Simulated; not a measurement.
# LiOB, r2SCAN: a self-consistent calculation at fixed positions

Program: an electronic-structure code (development build), plane waves with its own PAW datasets. The system is an isolated atom, molecule or cluster in a periodic box.

## Input

Lengths are in Å, energies in eV and positions fractional. Keys for the starting density, mixing and convergence are left out.

```yaml
crystal:
  lattice:
    - [10.038332, 0.0, 0.0]
    - [0.0, 10.362791, 0.0]
    - [0.0, 0.0, 11.898142]
  atoms:
    - { symbol: Li, position: [0.477260385, 0.479467611, 0.396101858], spin: 0.3333 }
    - { symbol: O, position: [0.479939899, 0.450012067, 0.546627801], spin: 0.3333 }
    - { symbol: B, position: [0.522739615, 0.549987933, 0.603898142], spin: 0.3333 }
kpoints:
  mp_grid: { grid: [1, 1, 1], shift: [0.0, 0.0, 0.0] }
magnetization:
  spin_polarized: true
scf:
  occupations: { method: gaussian, width: 0.1609 }
hamiltonian:
  pseudopotentials: { kind: paw }
  xc: r2scan
basis:
  ecutwfc: 500
total_charge: 1
```

## Result

- Free energy: -923.2693 eV per cell, -307.7564 eV per atom (its zero depends on the PAW datasets)
- Energy extrapolated to zero smearing: -923.2693 eV per cell
- Valence electrons: 11
- k-points at the start of the run: 1
- Spin: collinear
- Total spin moment of the cell: about 1.0 μB

Electrons near each atom are the smooth valence density's integral over a sphere (radii in Å: Li 1.40, O 0.95, B 1.15). The spheres may overlap, only waves up to 11 Å⁻¹ are summed, and the values aren't ionic charges. The spin moments are the program's own, from other spheres that don't overlap.

| Atom | Electrons | Spin moment, μB |
|---|---|---|
| Li 1 | 2.69 | 0.00 |
| O 2 | 5.78 | -0.01 |
| B 3 | 3.20 | 0.19 |

Long-wave Fourier components of the smooth valence density, as its integral over the cell times exp(-iG·r), in electrons:

| h k l | d, Å | Re | Im |
|---|---|---|---|
| 0 0 1 | 11.898 | -9.58 | 1.91 |
| 0 1 0 | 10.363 | -10.2 | -1.49 |
| 1 0 0 | 10.038 | -10.5 | -0.76 |
| 0 1 1 | 7.814 | 8.85 | -0.16 |
| 0 1 -1 | 7.814 | 8.89 | 3.12 |
| 1 0 1 | 7.672 | 9.01 | -1.04 |
| 1 0 -1 | 7.672 | 9.28 | 2.49 |
| 1 1 0 | 7.210 | 9.35 | 2.19 |
| 1 -1 0 | 7.210 | 10.1 | -0.73 |
| 1 1 1 | 6.166 | -8.02 | -0.73 |
| 1 1 -1 | 6.166 | -8.29 | -3.54 |
| 1 -1 1 | 6.166 | -8.67 | 2.36 |
| 1 -1 -1 | 6.166 | -8.91 | -0.86 |
| 0 0 2 | 5.949 | 6.10 | -3.15 |

This state isn't known to be the ground state.
